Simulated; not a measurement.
# SnH6K2N6, r2SCAN: a self-consistent calculation at fixed positions

Program: an electronic-structure code (development build), plane waves with its own PAW datasets. The cell is a slab in vacuum. It was generated, and needn't be a real material.

## Input

Lengths are in Å, energies in eV and positions fractional. Keys for the starting density, mixing and convergence are left out.

```yaml
crystal:
  lattice:
    - [5.796595, 0.0, 0.0]
    - [1.865655, -5.474039, 0.0]
    - [0.0, 0.0, 21.38896544]
  atoms:
    - { symbol: Sn, position: [0.260406, 0.21913, 0.60259883] }
    - { symbol: H, position: [0.838947, 0.399777, 0.41214642] }
    - { symbol: H, position: [0.563124, 0.403494, 0.55219411] }
    - { symbol: H, position: [0.313409, 0.864503, 0.44327544] }
    - { symbol: H, position: [0.393035, 0.801104, 0.54421165] }
    - { symbol: H, position: [0.675665, 0.791261, 0.40358622] }
    - { symbol: H, position: [0.922191, 0.333587, 0.51380641] }
    - { symbol: K, position: [0.344607, 0.331903, 0.42546656] }
    - { symbol: K, position: [0.890859, 0.858627, 0.53004255] }
    - { symbol: "N", position: [0.857721, 0.22907, 0.42628423] }
    - { symbol: "N", position: [0.378958, 0.463355, 0.55251427] }
    - { symbol: "N", position: [0.321532, 0.818126, 0.39740118] }
    - { symbol: "N", position: [0.376593, 0.970349, 0.52818655] }
    - { symbol: "N", position: [0.858307, 0.733915, 0.40323155] }
    - { symbol: "N", position: [0.915844, 0.37859, 0.55775086] }
kpoints:
  mp_grid: { grid: [4, 4, 1], shift: [0.5, 0.5, 0.0] }
magnetization:
  spin_polarized: false
scf:
  occupations: { method: fermi_dirac }
  lower_state_search: "off"
hamiltonian:
  pseudopotentials: { kind: paw }
  xc: r2scan
efield:
  axis: 3
  dipole_correction: true
basis:
  ecutwfc: 500
```

## Result

- Free energy: -11513.1902 eV per cell, -767.5460 eV per atom (its zero depends on the PAW datasets)
- Energy extrapolated to zero smearing: -11512.9421 eV per cell
- Valence electrons: 68
- k-points at the start of the run: 8
- Spin: not polarised

Electrons near each atom are the smooth valence density's integral over a sphere (radii in Å: Sn 1.40, H 0.66, K 1.40, N 1.02). The spheres may overlap, only waves up to 11 Å⁻¹ are summed, and the values aren't ionic charges.

| Atom | Electrons |
|---|---|
| Sn 1 | 12.42 |
| H 2 | 0.99 |
| H 3 | 0.98 |
| H 4 | 0.99 |
| H 5 | 0.98 |
| H 6 | 1.00 |
| H 7 | 1.05 |
| K 8 | 7.83 |
| K 9 | 7.84 |
| N 10 | 4.62 |
| N 11 | 4.90 |
| N 12 | 4.56 |
| N 13 | 4.88 |
| N 14 | 4.59 |
| N 15 | 4.90 |

Long-wave Fourier components of the smooth valence density, as its integral over the cell times exp(-iG·r), in electrons:

| h k l | d, Å | Re | Im |
|---|---|---|---|
| 0 0 1 | 21.389 | -59.8 | 1.34 |
| 0 0 2 | 10.694 | 38.6 | -2.69 |
| 0 0 3 | 7.130 | -12.5 | 4.26 |
| 1 0 0 | 5.487 | 1.02 | -13.1 |
| 0 1 0 | 5.474 | 1.24 | -10.6 |
| 0 0 4 | 5.347 | -9.37 | -6.36 |
| 1 0 1 | 5.315 | 4.49 | 10.5 |
| 1 0 -1 | 5.315 | -6.74 | 10.3 |
| 0 1 1 | 5.303 | 6.43 | 9.27 |
| 0 1 -1 | 5.303 | -8.74 | 8.13 |
| 1 0 2 | 4.882 | -7.20 | -4.04 |
| 1 0 -2 | 4.882 | 9.94 | -3.37 |
| 0 1 2 | 4.873 | -9.88 | -4.72 |
| 0 1 -2 | 4.873 | 12.1 | -2.93 |

This state isn't known to be the ground state.
